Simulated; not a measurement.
# V2Co4O8, PBE +U: a self-consistent calculation at fixed positions

Program: an electronic-structure code (development build), plane waves with its own PAW datasets. The cell is a known structure type with other elements put in, at an estimated volume. It was generated, and needn't be a real material.

## Input

Lengths are in Å, energies in eV and positions fractional. Keys for the starting density, mixing and convergence are left out.

```yaml
crystal:
  lattice:
    - [0.0, 3.94982078, 3.94982078]
    - [3.94982078, 0.0, 3.94982078]
    - [3.94982078, 3.94982078, 0.0]
  atoms:
    - { symbol: V, position: [0.125, 0.125, 0.125], spin: 2.0 }
    - { symbol: V, position: [0.875, 0.875, 0.875], spin: 2.0 }
    - { symbol: Co, position: [0.5, 0.5, 0.5], spin: 3.0 }
    - { symbol: Co, position: [0.0, 0.5, 0.5], spin: -3.0 }
    - { symbol: Co, position: [0.5, 0.5, 0.0], spin: -3.0 }
    - { symbol: Co, position: [0.5, 0.0, 0.5], spin: -3.0 }
    - { symbol: O, position: [0.2637, 0.2637, 0.2637] }
    - { symbol: O, position: [0.2911, 0.7363, 0.7363] }
    - { symbol: O, position: [0.2637, 0.2637, 0.7089] }
    - { symbol: O, position: [0.7363, 0.2911, 0.7363] }
    - { symbol: O, position: [0.7089, 0.2637, 0.2637] }
    - { symbol: O, position: [0.7363, 0.7363, 0.7363] }
    - { symbol: O, position: [0.2637, 0.7089, 0.2637] }
    - { symbol: O, position: [0.7363, 0.7363, 0.2911] }
kpoints:
  mp_grid: { grid: [4, 4, 4], shift: [0.0, 0.0, 0.0] }
magnetization:
  spin_polarized: true
scf:
  occupations: { method: cold, width: 0.018 }
hamiltonian:
  pseudopotentials: { kind: paw }
  xc: pbe
  hubbard:
    projectors: all-electron-ortho-atomic
    sites:
      - { species: Co, l: d, u_eff: 1.82 }
      - { species: V, l: d, u_eff: 1.96 }
basis:
  ecutwfc: 420
```

## Result

- Free energy: -30859.2120 eV per cell, -2204.2294 eV per atom (its zero depends on the PAW datasets)
- Energy extrapolated to zero smearing: -30859.2116 eV per cell
- Valence electrons: 142
- k-points at the start of the run: 13
- Spin: collinear
- Total spin moment of the cell: about 6.0 μB

Electrons near each atom are the smooth valence density's integral over a sphere (radii in Å: V 1.40, Co 1.39, O 0.95). The spheres may overlap, only waves up to 11 Å⁻¹ are summed, and the values aren't ionic charges. The spin moments are the program's own, from other spheres that don't overlap.

| Atom | Electrons | Spin moment, μB |
|---|---|---|
| V 1 | 13.08 | 1.56 |
| V 2 | 13.08 | 1.56 |
| Co 3 | 18.40 | 0.43 |
| Co 4 | 18.41 | 0.45 |
| Co 5 | 18.41 | 0.45 |
| Co 6 | 18.41 | 0.45 |
| O 7 | 5.84 | -0.05 |
| O 8 | 5.84 | -0.05 |
| O 9 | 5.84 | -0.05 |
| O 10 | 5.84 | -0.05 |
| O 11 | 5.84 | -0.05 |
| O 12 | 5.84 | -0.05 |
| O 13 | 5.84 | -0.05 |
| O 14 | 5.84 | -0.05 |

Long-wave Fourier components of the smooth valence density, as its integral over the cell times exp(-iG·r), in electrons:

| h k l | d, Å | Re | Im |
|---|---|---|---|
| 0 1 0 | 4.561 | -20.1 | 0.00 |
| 1 0 0 | 4.561 | -20.1 | 0.00 |
| 0 0 1 | 4.561 | -20.1 | 0.00 |
| 1 1 1 | 4.561 | 20.1 | 0.00 |
| 1 -1 0 | 2.793 | 16.7 | 0.00 |
| 0 1 -1 | 2.793 | 16.7 | 0.00 |
| 1 0 -1 | 2.793 | 16.7 | 0.00 |
| 1 2 1 | 2.793 | -16.8 | 0.00 |
| 2 1 1 | 2.793 | -16.8 | 0.00 |
| 1 1 2 | 2.793 | -16.8 | 0.00 |
| 0 2 1 | 2.382 | -30.6 | 0.00 |
| 1 1 -1 | 2.382 | 30.5 | 0.00 |
| 1 2 0 | 2.382 | -30.6 | 0.00 |
| 1 -1 1 | 2.382 | 30.5 | 0.00 |

This state isn't known to be the ground state.
